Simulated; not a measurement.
# Co2TaGa, a composed functional: a self-consistent calculation at fixed positions

Program: an electronic-structure code (development build), plane waves with its own PAW datasets. The cell matches entry 1524886 of the Crystallography Open Database, at 1.001 times its volume per atom.

## Input

Lengths are in Å, energies in eV and positions fractional. Keys for the starting density, mixing and convergence are left out.

```yaml
crystal:
  lattice:
    - [0.0, 2.962371, 2.962371]
    - [2.962371, 0.0, 2.962371]
    - [2.962371, 2.962371, 0.0]
  atoms:
    - { symbol: Co, position: [0.25, 0.25, 0.25] }
    - { symbol: Co, position: [0.75, 0.75, 0.75] }
    - { symbol: Ta, position: [0.5, 0.5, 0.5] }
    - { symbol: Ga, position: [0.0, 0.0, 0.0] }
kpoints:
  mp_grid: { grid: [5, 5, 5], shift: [0.0, 0.0, 0.0] }
magnetization:
  spin_polarized: false
scf:
  occupations: { method: fermi_dirac }
  lower_state_search: "off"
hamiltonian:
  pseudopotentials: { kind: paw }
  xc: { exchange: { pbe: 0.74, rpw86: 0.26 }, correlation: lyp }
basis:
  ecutwfc: 420
```

## Result

- Free energy: -23997.3121 eV per cell, -5999.3280 eV per atom (its zero depends on the PAW datasets)
- Energy extrapolated to zero smearing: -23997.2300 eV per cell
- Valence electrons: 60
- k-points at the start of the run: 10
- Spin: not polarised

Electrons near each atom are the smooth valence density's integral over a sphere (radii in Å: Co 1.39, Ta 1.40, Ga 1.40). The spheres may overlap, only waves up to 11 Å⁻¹ are summed, and the values aren't ionic charges.

| Atom | Electrons |
|---|---|
| Co 1 | 17.17 |
| Co 2 | 17.17 |
| Ta 3 | 11.48 |
| Ga 4 | 12.68 |

Long-wave Fourier components of the smooth valence density, as the integral over the cell of the density times exp(-iG·r), in electrons:

| h k l | d, Å | Re | Im |
|---|---|---|---|
| 0 1 0 | 3.421 | 2.19 | 0.00 |
| 1 0 0 | 3.421 | 2.19 | 0.00 |
| 0 0 1 | 3.421 | 2.19 | 0.00 |
| 1 1 1 | 3.421 | 2.19 | 0.00 |
| 0 1 1 | 2.962 | -9.68 | 0.00 |
| 1 0 1 | 2.962 | -9.68 | 0.00 |
| 1 1 0 | 2.962 | -9.68 | 0.00 |
| 0 1 -1 | 2.095 | 30.9 | 0.00 |
| 1 0 -1 | 2.095 | 30.9 | 0.00 |
| 1 1 2 | 2.095 | 30.9 | 0.00 |
| 1 2 1 | 2.095 | 30.9 | 0.00 |
| 1 -1 0 | 2.095 | 30.9 | 0.00 |
| 2 1 1 | 2.095 | 30.9 | 0.00 |
| 0 2 1 | 1.786 | 3.67 | 0.00 |

This state isn't known to be the ground state. Spin polarisation was switched off, and a magnetic state may lie much lower.
